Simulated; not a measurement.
# K2CdPb, PBE: a self-consistent calculation at fixed positions

Program: an electronic-structure code (development build), plane waves with its own PAW datasets. The cell is a known structure type with other elements put in, then strained and with its atoms displaced. It was generated, and needn't be a real material.

## Input

Lengths are in Å, energies in eV and positions fractional. Keys for the starting density, mixing and convergence are left out.

```yaml
crystal:
  lattice:
    - [-0.070057, 4.03931, 4.0881]
    - [3.952525, -0.038945, 4.056988]
    - [4.004098, 4.059772, -0.090518]
  atoms:
    - { symbol: K, position: [0.468903, 0.559525, 0.536895] }
    - { symbol: Cd, position: [0.778373, 0.682474, 0.690308] }
    - { symbol: Pb, position: [0.079767, 0.109384, 0.911325] }
    - { symbol: K, position: [0.242362, 0.31731, 0.245445] }
kpoints:
  mp_grid: { grid: [4, 4, 4], shift: [0.5, 0.5, 0.0] }
magnetization:
  spin_polarized: false
scf:
  occupations: { method: fermi_dirac }
  lower_state_search: "off"
hamiltonian:
  pseudopotentials: { kind: paw }
  xc: pbe
basis:
  ecutwfc: 420
```

## Result

- Free energy: -23235.6687 eV per cell, -5808.9172 eV per atom (its zero depends on the PAW datasets)
- Energy extrapolated to zero smearing: -23235.6399 eV per cell
- Valence electrons: 52
- k-points at the start of the run: 32
- Spin: not polarised

Electrons near each atom are the smooth valence density's integral over a sphere (radii in Å: K 1.40, Cd 1.40, Pb 1.40). The spheres may overlap, only waves up to 11 Å⁻¹ are summed, and the values aren't ionic charges.

| Atom | Electrons |
|---|---|
| K 1 | 7.91 |
| Cd 2 | 18.73 |
| Pb 3 | 12.08 |
| K 4 | 7.90 |

Long-wave Fourier components of the smooth valence density, as its integral over the cell times exp(-iG·r), in electrons:

| h k l | d, Å | Re | Im |
|---|---|---|---|
| 0 0 1 | 4.757 | -3.47 | 16.1 |
| 1 0 0 | 4.726 | 6.09 | 3.34 |
| 0 1 0 | 4.677 | -7.62 | 4.81 |
| 1 1 1 | 4.618 | 14.3 | -10.8 |
| 1 1 0 | 4.116 | -11.5 | -11.8 |
| 1 0 1 | 4.069 | -5.82 | -3.29 |
| 0 1 1 | 4.012 | -2.06 | -13.7 |
| 1 0 -1 | 2.917 | 24.1 | -11.1 |
| 0 1 -1 | 2.915 | 24.7 | -8.99 |
| 2 1 1 | 2.873 | 24.1 | -3.22 |
| 1 -1 0 | 2.864 | 26.0 | -1.26 |
| 1 1 2 | 2.850 | 22.3 | 6.03 |
| 1 2 1 | 2.831 | 14.9 | -2.19 |
| 1 1 -1 | 2.503 | -5.47 | 1.66 |

This state isn't known to be the ground state.
